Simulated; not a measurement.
# Se2Re3, r2SCAN: a self-consistent calculation at fixed positions

Program: an electronic-structure code (development build), plane waves with its own PAW datasets. The system is an isolated atom, molecule or cluster in a periodic box.

## Input

Lengths are in Å, energies in eV and positions fractional. Keys for the starting density, mixing and convergence are left out.

```yaml
crystal:
  lattice:
    - [14.616288, 0.0, 0.0]
    - [0.0, 14.616288, 0.0]
    - [0.0, 0.0, 14.616288]
  atoms:
    - { symbol: Se, position: [0.5, 0.5, 0.5] }
    - { symbol: Re, position: [0.407731065, 0.433170512, 0.374232434] }
    - { symbol: Se, position: [0.377606142, 0.298525735, 0.469367153] }
    - { symbol: Re, position: [0.505730829, 0.255449924, 0.373966447] }
    - { symbol: Re, position: [0.603084065, 0.410903936, 0.379552176] }
kpoints:
  mp_grid: { grid: [1, 1, 1], shift: [0.0, 0.0, 0.0] }
magnetization:
  spin_polarized: false
scf:
  occupations: { method: fermi_dirac }
  lower_state_search: "off"
hamiltonian:
  pseudopotentials: { kind: paw }
  xc: r2scan
total_charge: -1
basis:
  ecutwfc: 500
```

## Result

- Free energy: -43584.6027 eV per cell, -8716.9205 eV per atom (its zero depends on the PAW datasets)
- Energy extrapolated to zero smearing: -43584.3809 eV per cell
- Valence electrons: 78
- k-points at the start of the run: 1
- Spin: not polarised

Electrons near each atom are the smooth valence density's integral over a sphere (radii in Å: Se 1.40, Re 1.40). The spheres may overlap, only waves up to 11 Å⁻¹ are summed, and the values aren't ionic charges.

| Atom | Electrons |
|---|---|
| Se 1 | 14.96 |
| Re 2 | 13.36 |
| Se 3 | 15.11 |
| Re 4 | 13.30 |
| Re 5 | 13.22 |

Long-wave Fourier components of the smooth valence density, as its integral over the cell times exp(-iG·r), in electrons:

| h k l | d, Å | Re | Im |
|---|---|---|---|
| 0 0 1 | 14.616 | -62.7 | -34.0 |
| 0 1 0 | 14.616 | -47.0 | -43.6 |
| 1 0 0 | 14.616 | -66.0 | -9.64 |
| 0 1 1 | 10.335 | 16.0 | 52.9 |
| 0 1 -1 | 10.335 | 60.6 | 15.3 |
| 1 0 1 | 10.335 | 51.7 | 38.0 |
| 1 0 -1 | 10.335 | 54.5 | -19.1 |
| 1 1 0 | 10.335 | 31.5 | 38.8 |
| 1 -1 0 | 10.335 | 48.3 | -32.8 |
| 1 1 1 | 8.439 | -4.72 | -44.4 |
| 1 1 -1 | 8.439 | -44.3 | -16.2 |
| 1 -1 1 | 8.439 | -60.0 | 9.02 |
| 1 -1 -1 | 8.439 | -22.9 | 40.3 |
| 0 0 2 | 7.308 | 29.2 | 45.6 |

This state isn't known to be the ground state.
